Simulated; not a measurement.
# Eu4Ga8, PBE +U: a self-consistent calculation at fixed positions

Program: an electronic-structure code (development build), plane waves with its own PAW datasets. The cell matches entry 8102951 of the Crystallography Open Database, at 1.049 times its volume per atom.

## Input

Lengths are in Å, energies in eV and positions fractional. Keys for the starting density, mixing and convergence are left out.

```yaml
crystal:
  lattice:
    - [-2.36029503, 3.87404588, 3.88034555]
    - [4.72059006, -7.74809175, 7.7606911]
    - [2.36029503, 3.87404588, -3.88034555]
  atoms:
    - { symbol: Eu, position: [0.29762, 0.02381, 0.25] }
    - { symbol: Eu, position: [0.29762, 0.52381, 0.25] }
    - { symbol: Eu, position: [0.70238, 0.47619, 0.75] }
    - { symbol: Eu, position: [0.70238, 0.97619, 0.75] }
    - { symbol: Ga, position: [0.09523, 0.33044, 0.43435] }
    - { symbol: Ga, position: [0.09523, 0.83044, 0.43435] }
    - { symbol: Ga, position: [0.72653, 0.33044, 0.06565] }
    - { symbol: Ga, position: [0.72653, 0.83044, 0.06565] }
    - { symbol: Ga, position: [0.90477, 0.16956, 0.56565] }
    - { symbol: Ga, position: [0.90477, 0.66956, 0.56565] }
    - { symbol: Ga, position: [0.27347, 0.16956, 0.93435] }
    - { symbol: Ga, position: [0.27347, 0.66956, 0.93435] }
kpoints:
  mp_grid: { grid: [4, 3, 5], shift: [0.5, 0.0, 0.5] }
magnetization:
  spin_polarized: true
scf:
  occupations: { method: gaussian, width: 0.1498 }
hamiltonian:
  pseudopotentials: { kind: paw }
  xc: pbe
  hubbard: { projectors: atomic, sites: [{ species: Eu, l: f, u_eff: 4.79 }] }
basis:
  ecutwfc: 420
```

## Result

- Free energy: -65335.6675 eV per cell, -5444.6390 eV per atom (its zero depends on the PAW datasets)
- Energy extrapolated to zero smearing: -65335.6462 eV per cell
- Valence electrons: 172
- k-points at the start of the run: 30
- Spin: collinear
- Total spin moment of the cell: about 28.3 μB

Electrons near each atom are the smooth valence density's integral over a sphere (radii in Å: Eu 1.40, Ga 1.40). The spheres may overlap, only waves up to 11 Å⁻¹ are summed, and the values aren't ionic charges. The spin moments are the program's own, from other spheres that don't overlap.

| Atom | Electrons | Spin moment, μB |
|---|---|---|
| Eu 1 | 14.86 | 6.92 |
| Eu 2 | 14.86 | 6.92 |
| Eu 3 | 14.86 | 6.92 |
| Eu 4 | 14.86 | 6.92 |
| Ga 5 | 11.98 | -0.02 |
| Ga 6 | 11.98 | -0.02 |
| Ga 7 | 11.98 | -0.02 |
| Ga 8 | 11.98 | -0.02 |
| Ga 9 | 11.98 | -0.02 |
| Ga 10 | 11.98 | -0.02 |
| Ga 11 | 11.98 | -0.02 |
| Ga 12 | 11.98 | -0.02 |

Long-wave Fourier components of the smooth valence density, as its integral over the cell times exp(-iG·r), in electrons:

| h k l | d, Å | Re | Im |
|---|---|---|---|
| 0 2 -1 | 5.483 | -14.8 | 0.00 |
| 1 0 0 | 5.483 | 14.8 | 0.00 |
| 1 0 -1 | 4.033 | 1.63 | 0.00 |
| 0 2 0 | 4.033 | 1.63 | 0.00 |
| 1 2 -1 | 3.880 | 3.27 | 0.00 |
| 1 -2 1 | 3.874 | 8.79 | 0.00 |
| 1 2 -2 | 2.796 | 45.9 | 0.00 |
| 0 4 -1 | 2.796 | 45.9 | 0.00 |
| 1 2 0 | 2.796 | -45.9 | 0.00 |
| 2 0 -1 | 2.796 | -45.9 | 0.00 |
| 0 2 -2 | 2.794 | -60.0 | 0.00 |
| 1 0 1 | 2.794 | -60.0 | 0.00 |
| 1 -4 1 | 2.794 | -60.0 | 0.00 |
| 2 -2 0 | 2.794 | -60.0 | 0.00 |

This state isn't known to be the ground state.
